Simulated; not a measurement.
# Ga8P7, r2SCAN: a self-consistent calculation at fixed positions

Program: an electronic-structure code (development build), plane waves with its own PAW datasets. The cell is a crystal's, with a point defect. It was generated, and needn't be a real material.

## Input

Lengths are in Å, energies in eV and positions fractional. Keys for the starting density, mixing and convergence are left out.

```yaml
crystal:
  lattice:
    - [0.0, 5.45542759, 5.45542759]
    - [5.45542759, 0.0, 5.45542759]
    - [5.45542759, 5.45542759, 0.0]
  atoms:
    - { symbol: Ga, position: [0.0, 0.0, 0.0] }
    - { symbol: Ga, position: [0.0, 0.0, 0.5] }
    - { symbol: Ga, position: [0.0, 0.5, 0.0] }
    - { symbol: Ga, position: [0.0, 0.5, 0.5], spin: 0.25 }
    - { symbol: Ga, position: [0.5, 0.0, 0.0] }
    - { symbol: Ga, position: [0.5, 0.0, 0.5], spin: 0.25 }
    - { symbol: Ga, position: [0.5, 0.5, 0.0], spin: 0.25 }
    - { symbol: Ga, position: [0.5, 0.5, 0.5], spin: 0.25 }
    - { symbol: P, position: [0.125, 0.125, 0.125] }
    - { symbol: P, position: [0.125, 0.125, 0.625] }
    - { symbol: P, position: [0.125, 0.625, 0.125] }
    - { symbol: P, position: [0.125, 0.625, 0.625] }
    - { symbol: P, position: [0.625, 0.125, 0.125] }
    - { symbol: P, position: [0.625, 0.125, 0.625] }
    - { symbol: P, position: [0.625, 0.625, 0.125] }
kpoints:
  mp_grid: { grid: [3, 3, 3], shift: [0.0, 0.0, 0.0] }
magnetization:
  spin_polarized: true
scf:
  occupations: { method: fermi_dirac, width: 0.0113 }
hamiltonian:
  pseudopotentials: { kind: paw }
  xc: r2scan
basis:
  ecutwfc: 500
total_charge: 2
```

## Result

- Free energy: -35653.8215 eV per cell, -2376.9214 eV per atom (its zero depends on the PAW datasets)
- Energy extrapolated to zero smearing: -35653.8191 eV per cell
- Valence electrons: 137
- k-points at the start of the run: 4
- Spin: collinear
- Total spin moment of the cell: about -0.8 μB

Electrons near each atom are the smooth valence density's integral over a sphere (radii in Å: Ga 1.40, P 1.39). The spheres may overlap, only waves up to 11 Å⁻¹ are summed, and the values aren't ionic charges. The spin moments are the program's own, from other spheres that don't overlap.

| Atom | Electrons | Spin moment, μB |
|---|---|---|
| Ga 1 | 12.27 | -0.01 |
| Ga 2 | 12.27 | -0.01 |
| Ga 3 | 12.27 | -0.01 |
| Ga 4 | 12.03 | -0.03 |
| Ga 5 | 12.27 | -0.01 |
| Ga 6 | 12.03 | -0.03 |
| Ga 7 | 12.03 | -0.03 |
| Ga 8 | 12.03 | -0.03 |
| P 9 | 4.57 | -0.06 |
| P 10 | 4.57 | -0.03 |
| P 11 | 4.57 | -0.03 |
| P 12 | 4.57 | -0.03 |
| P 13 | 4.57 | -0.03 |
| P 14 | 4.57 | -0.03 |
| P 15 | 4.57 | -0.03 |

Long-wave Fourier components of the smooth valence density, as its integral over the cell times exp(-iG·r), in electrons:

| h k l | d, Å | Re | Im |
|---|---|---|---|
| 1 1 1 | 6.299 | -2.97 | -2.90 |
| 0 1 0 | 6.299 | 2.97 | -2.90 |
| 1 0 0 | 6.299 | 2.97 | -2.90 |
| 0 0 1 | 6.299 | 2.97 | -2.90 |
| 0 1 1 | 5.455 | 0.00 | 3.78 |
| 1 0 1 | 5.455 | 0.00 | 3.78 |
| 1 1 0 | 5.455 | 0.00 | 3.78 |
| 1 1 2 | 3.858 | 2.80 | 0.00 |
| 1 2 1 | 3.858 | 2.80 | 0.00 |
| 1 -1 0 | 3.858 | -2.80 | 0.00 |
| 2 1 1 | 3.858 | 2.80 | 0.00 |
| 0 1 -1 | 3.858 | -2.80 | 0.00 |
| 1 0 -1 | 3.858 | -2.80 | 0.00 |
| 0 2 1 | 3.290 | -1.49 | -1.54 |

This state isn't known to be the ground state.
